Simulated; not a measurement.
# Mo, a composed functional: a self-consistent calculation at fixed positions

Program: an electronic-structure code (development build), plane waves with its own PAW datasets. The cell matches entry 9011605 of the Crystallography Open Database, at 1.038 times its volume per atom.

## Input

Lengths are in Å, energies in eV and positions fractional. Keys for the starting density, mixing and convergence are left out.

```yaml
crystal:
  lattice:
    - [-1.59052509, 1.59052509, 1.59052509]
    - [1.59052509, -1.59052509, 1.59052509]
    - [1.59052509, 1.59052509, -1.59052509]
  atoms:
    - { symbol: Mo, position: [0.0, 0.0, 0.0], spin: 2.0 }
kpoints:
  mp_grid: { grid: [5, 5, 5], shift: [0, 0, 0] }
magnetization:
  spin_polarized: true
scf:
  occupations: { method: fermi_dirac }
hamiltonian:
  pseudopotentials: { kind: paw }
  xc:
    exchange: pbe
    correlation: pbe
    exx: { coeff: 0.291, omega: 0.229 }
basis:
  ecutwfc: 420
```

## Result

The hybrid ran on the mesh above. Its free energy and density were then corrected to a 8×8×8 mesh, by adding the change that a PBE run showed between the two meshes.

- Free energy: -4958.2278 eV per cell, -4958.2278 eV per atom (its zero depends on the PAW datasets)
- Valence electrons: 14
- k-points at the start of the run: 10
- Spin: collinear
- Total spin moment of the cell: about 0.1 μB

Electrons near each atom are the smooth valence density's integral over a sphere (radii in Å: Mo 1.40). The spheres may overlap, only waves up to 11 Å⁻¹ are summed, and the values aren't ionic charges. The spin moments are the program's own, from other spheres that don't overlap.

| Atom | Electrons | Spin moment, μB |
|---|---|---|
| Mo 1 | 12.75 | 0.06 |

Long-wave Fourier components of the smooth valence density, as its integral over the cell times exp(-iG·r), in electrons:

| h k l | d, Å | Re | Im |
|---|---|---|---|
| 0 0 1 | 2.249 | 5.22 | 0.00 |
| 0 1 0 | 2.249 | 5.22 | 0.00 |
| 0 1 -1 | 2.249 | 5.22 | 0.00 |
| 1 0 0 | 2.249 | 5.22 | 0.00 |
| 1 0 -1 | 2.249 | 5.22 | 0.00 |
| 1 -1 0 | 2.249 | 5.22 | 0.00 |
| 1 1 -1 | 1.591 | 2.54 | 0.00 |
| 1 -1 1 | 1.591 | 2.54 | 0.00 |
| 1 -1 -1 | 1.591 | 2.54 | 0.00 |
| 2 -1 -1 | 1.299 | 1.36 | 0.00 |
| 0 1 1 | 1.299 | 1.36 | 0.00 |
| 0 1 -2 | 1.299 | 1.36 | 0.00 |
| 0 2 -1 | 1.299 | 1.36 | 0.00 |
| 1 0 1 | 1.299 | 1.36 | 0.00 |

This state isn't known to be the ground state.
